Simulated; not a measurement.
# Be8O9, PBE +U: a self-consistent calculation at fixed positions

Program: an electronic-structure code (development build), plane waves with its own PAW datasets. The cell is a slab in vacuum. It was generated, and needn't be a real material.

## Input

Lengths are in Å, energies in eV and positions fractional. Keys for the starting density, mixing and convergence are left out.

```yaml
crystal:
  lattice:
    - [8.04074895, 0.0, 0.0]
    - [-4.02037448, 6.96349286, 0.0]
    - [0.0, 0.0, 12.0]
  atoms:
    - { symbol: Be, position: [0.0, 0.333333333, 0.5] }
    - { symbol: Be, position: [0.992129308, 0.650330558, 0.5] }
    - { symbol: Be, position: [0.349669442, 0.007870692, 0.5] }
    - { symbol: Be, position: [0.333333333, 0.333333333, 0.5] }
    - { symbol: Be, position: [0.333333333, 0.666666667, 0.5] }
    - { symbol: Be, position: [0.666666667, 0.0, 0.5] }
    - { symbol: Be, position: [0.666666667, 0.333333333, 0.5] }
    - { symbol: Be, position: [0.666666667, 0.666666667, 0.5] }
    - { symbol: O, position: [0.108381274, 0.216762547, 0.5] }
    - { symbol: O, position: [0.111111111, 0.555555556, 0.5] }
    - { symbol: O, position: [0.108381274, 0.891618726, 0.5], spin: 1.0 }
    - { symbol: O, position: [0.444444444, 0.222222222, 0.5] }
    - { symbol: O, position: [0.444444444, 0.555555556, 0.5] }
    - { symbol: O, position: [0.444444444, 0.888888889, 0.5] }
    - { symbol: O, position: [0.777777778, 0.222222222, 0.5] }
    - { symbol: O, position: [0.777777778, 0.555555556, 0.5] }
    - { symbol: O, position: [0.783237453, 0.891618726, 0.5] }
kpoints:
  mp_grid: { grid: [3, 3, 1], shift: [0.0, 0.0, 0.0] }
magnetization:
  spin_polarized: true
scf:
  occupations: { method: fermi_dirac, width: 0.0153 }
hamiltonian:
  pseudopotentials: { kind: paw }
  xc: pbe
  hubbard:
    projectors: all-electron-ortho-atomic
    sites: [{ species: O, l: p, u_eff: 7.54 }]
basis:
  ecutwfc: 420
total_charge: -1
```

## Result

- Free energy: -5853.9578 eV per cell, -344.3505 eV per atom (its zero depends on the PAW datasets)
- Energy extrapolated to zero smearing: -5853.9578 eV per cell
- Valence electrons: 71
- k-points at the start of the run: 4
- Spin: collinear
- Total spin moment of the cell: about 1.0 μB

Electrons near each atom are the smooth valence density's integral over a sphere (radii in Å: Be 1.31, O 0.95). The spheres may overlap, only waves up to 11 Å⁻¹ are summed, and the values aren't ionic charges. The spin moments are the program's own, from other spheres that don't overlap.

| Atom | Electrons | Spin moment, μB |
|---|---|---|
| Be 1 | 4.57 | 0.00 |
| Be 2 | 4.61 | 0.00 |
| Be 3 | 4.61 | 0.00 |
| Be 4 | 4.59 | 0.00 |
| Be 5 | 4.63 | 0.00 |
| Be 6 | 4.57 | 0.00 |
| Be 7 | 4.68 | 0.00 |
| Be 8 | 4.59 | 0.00 |
| O 9 | 5.83 | 0.01 |
| O 10 | 6.02 | 0.01 |
| O 11 | 5.49 | 0.70 |
| O 12 | 6.02 | 0.00 |
| O 13 | 6.00 | 0.00 |
| O 14 | 6.02 | 0.01 |
| O 15 | 5.99 | 0.00 |
| O 16 | 6.02 | 0.00 |
| O 17 | 5.83 | 0.01 |

Long-wave Fourier components of the smooth valence density, as its integral over the cell times exp(-iG·r), in electrons:

| h k l | d, Å | Re | Im |
|---|---|---|---|
| 0 0 1 | 12.000 | -68.8 | 0.00 |
| 1 -1 0 | 6.963 | -0.66 | 0.43 |
| 0 1 0 | 6.963 | -0.97 | -0.49 |
| 1 0 0 | 6.963 | -0.97 | 0.49 |
| 1 -1 1 | 6.023 | 0.65 | -0.39 |
| 1 -1 -1 | 6.023 | 0.65 | -0.39 |
| 0 1 1 | 6.023 | 0.94 | 0.47 |
| 0 1 -1 | 6.023 | 0.94 | 0.47 |
| 1 0 1 | 6.023 | 0.94 | -0.47 |
| 1 0 -1 | 6.023 | 0.94 | -0.47 |
| 0 0 2 | 6.000 | 62.8 | 0.00 |
| 1 -1 2 | 4.545 | -0.63 | 0.30 |
| 1 -1 -2 | 4.545 | -0.63 | 0.30 |
| 0 1 2 | 4.545 | -0.86 | -0.41 |

This state isn't known to be the ground state.
